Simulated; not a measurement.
# BiCs, a composed functional: a self-consistent calculation at fixed positions

Program: an electronic-structure code (development build), plane waves with its own PAW datasets. The cell is a known structure type with other elements put in, at an estimated volume. It was generated, and needn't be a real material.

## Input

Lengths are in Å, energies in eV and positions fractional. Keys for the starting density, mixing and convergence are left out.

```yaml
crystal:
  lattice:
    - [0.0, 3.471582, 3.471582]
    - [3.471582, 0.0, 3.471582]
    - [3.471582, 3.471582, 0.0]
  atoms:
    - { symbol: Bi, position: [0.0, 0.0, 0.0] }
    - { symbol: Cs, position: [0.5, 0.5, 0.5] }
kpoints:
  mp_grid: { grid: [5, 5, 5], shift: [0.0, 0.0, 0.0] }
magnetization:
  spin_polarized: false
scf:
  occupations: { method: fermi_dirac }
  lower_state_search: "off"
hamiltonian:
  pseudopotentials: { kind: paw }
  xc:
    exchange: { pbe: { weight: 1.0, kappa: 0.496, mu: 0.1064 } }
    correlation: lda
basis:
  ecutwfc: 420
```

## Result

- Free energy: -17904.0851 eV per cell, -8952.0425 eV per atom (its zero depends on the PAW datasets)
- Energy extrapolated to zero smearing: -17904.0118 eV per cell
- Valence electrons: 24
- k-points at the start of the run: 10
- Spin: not polarised

Electrons near each atom are the smooth valence density's integral over a sphere (radii in Å: Bi 1.40, Cs 1.40). The spheres may overlap, only waves up to 11 Å⁻¹ are summed, and the values aren't ionic charges.

| Atom | Electrons |
|---|---|
| Bi 1 | 12.89 |
| Cs 2 | 6.74 |

Long-wave Fourier components of the smooth valence density, as its integral over the cell times exp(-iG·r), in electrons:

| h k l | d, Å | Re | Im |
|---|---|---|---|
| 0 1 0 | 4.009 | 5.54 | 0.00 |
| 1 0 0 | 4.009 | 5.54 | 0.00 |
| 0 0 1 | 4.009 | 5.54 | 0.00 |
| 1 1 1 | 4.009 | 5.54 | 0.00 |
| 1 1 0 | 3.472 | 13.0 | 0.00 |
| 0 1 1 | 3.472 | 13.0 | 0.00 |
| 1 0 1 | 3.472 | 13.0 | 0.00 |
| 1 -1 0 | 2.455 | 7.85 | 0.00 |
| 0 1 -1 | 2.455 | 7.85 | 0.00 |
| 1 0 -1 | 2.455 | 7.85 | 0.00 |
| 1 2 1 | 2.455 | 7.85 | 0.00 |
| 2 1 1 | 2.455 | 7.85 | 0.00 |
| 1 1 2 | 2.455 | 7.85 | 0.00 |
| 0 2 1 | 2.093 | 3.86 | 0.00 |

This state isn't known to be the ground state.
